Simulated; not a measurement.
# Bi4Pd2O8, a composed functional: a self-consistent calculation at fixed positions

Program: an electronic-structure code (development build), plane waves with its own PAW datasets. The cell matches entry 2002219 of the Crystallography Open Database, at 0.965 times its volume per atom.

## Input

Lengths are in Å, energies in eV and positions fractional. Keys for the starting density, mixing and convergence are left out.

```yaml
crystal:
  lattice:
    - [-4.26090373, 4.26090373, 2.91982838]
    - [4.26090373, -4.26090373, 2.91982838]
    - [4.26090373, 4.26090373, -2.91982838]
  atoms:
    - { symbol: Bi, position: [0.3222, 0.1778, 0.5] }
    - { symbol: Bi, position: [0.1778, 0.6778, 0.8556] }
    - { symbol: Bi, position: [0.6778, 0.8222, 0.5] }
    - { symbol: Bi, position: [0.8222, 0.3222, 0.1444] }
    - { symbol: Pd, position: [0.1699, 0.1699, 0.0] }
    - { symbol: Pd, position: [0.6699, 0.6699, 0.0] }
    - { symbol: O, position: [0.248, 0.36, 0.308] }
    - { symbol: O, position: [0.36, 0.052, 0.112] }
    - { symbol: O, position: [0.052, 0.94, 0.692] }
    - { symbol: O, position: [0.94, 0.248, 0.888] }
    - { symbol: O, position: [0.748, 0.44, 0.888] }
    - { symbol: O, position: [0.86, 0.748, 0.308] }
    - { symbol: O, position: [0.552, 0.86, 0.112] }
    - { symbol: O, position: [0.44, 0.552, 0.692] }
kpoints:
  mp_grid: { grid: [4, 4, 3], shift: [0.5, 0.5, 0.0] }
magnetization:
  spin_polarized: false
scf:
  occupations: { method: fermi_dirac }
  lower_state_search: "off"
hamiltonian:
  pseudopotentials: { kind: paw }
  xc:
    exchange: { pbe: { weight: 1.0, kappa: 1.13, mu: 0.2152 } }
    correlation: pbe
basis:
  ecutwfc: 420
```

## Result

- Free energy: -68074.2361 eV per cell, -4862.4454 eV per atom (its zero depends on the PAW datasets)
- Energy extrapolated to zero smearing: -68074.2110 eV per cell
- Valence electrons: 144
- k-points at the start of the run: 16
- Spin: not polarised

Electrons near each atom are the smooth valence density's integral over a sphere (radii in Å: Bi 1.40, Pd 1.40, O 0.95). The spheres may overlap, only waves up to 11 Å⁻¹ are summed, and the values aren't ionic charges.

| Atom | Electrons |
|---|---|
| Bi 1 | 12.83 |
| Bi 2 | 12.83 |
| Bi 3 | 12.83 |
| Bi 4 | 12.83 |
| Pd 5 | 17.89 |
| Pd 6 | 17.89 |
| O 7 | 5.70 |
| O 8 | 5.70 |
| O 9 | 5.70 |
| O 10 | 5.70 |
| O 11 | 5.70 |
| O 12 | 5.70 |
| O 13 | 5.70 |
| O 14 | 5.70 |

Long-wave Fourier components of the smooth valence density, as the integral over the cell of the density times exp(-iG·r), in electrons:

| h k l | d, Å | Re | Im |
|---|---|---|---|
| 1 -1 0 | 6.026 | 31.6 | 0.00 |
| 0 0 1 | 6.026 | 31.6 | 0.00 |
| 1 -1 -1 | 4.261 | -8.39 | 0.00 |
| 1 -1 1 | 4.261 | -8.39 | 0.00 |
| 0 1 1 | 3.192 | -16.7 | -9.69 |
| 1 -2 0 | 3.192 | 16.7 | -9.69 |
| 2 -1 -1 | 3.192 | 16.7 | 9.69 |
| 0 1 -2 | 3.192 | 16.7 | 9.69 |
| 1 0 1 | 3.192 | 16.7 | 9.69 |
| 1 0 -2 | 3.192 | -16.7 | -9.69 |
| 1 -2 1 | 3.192 | -16.7 | 9.69 |
| 2 -1 0 | 3.192 | -16.7 | -9.69 |
| 2 -2 0 | 3.013 | 24.6 | 0.00 |
| 0 0 2 | 3.013 | 24.6 | 0.00 |

This state isn't known to be the ground state.
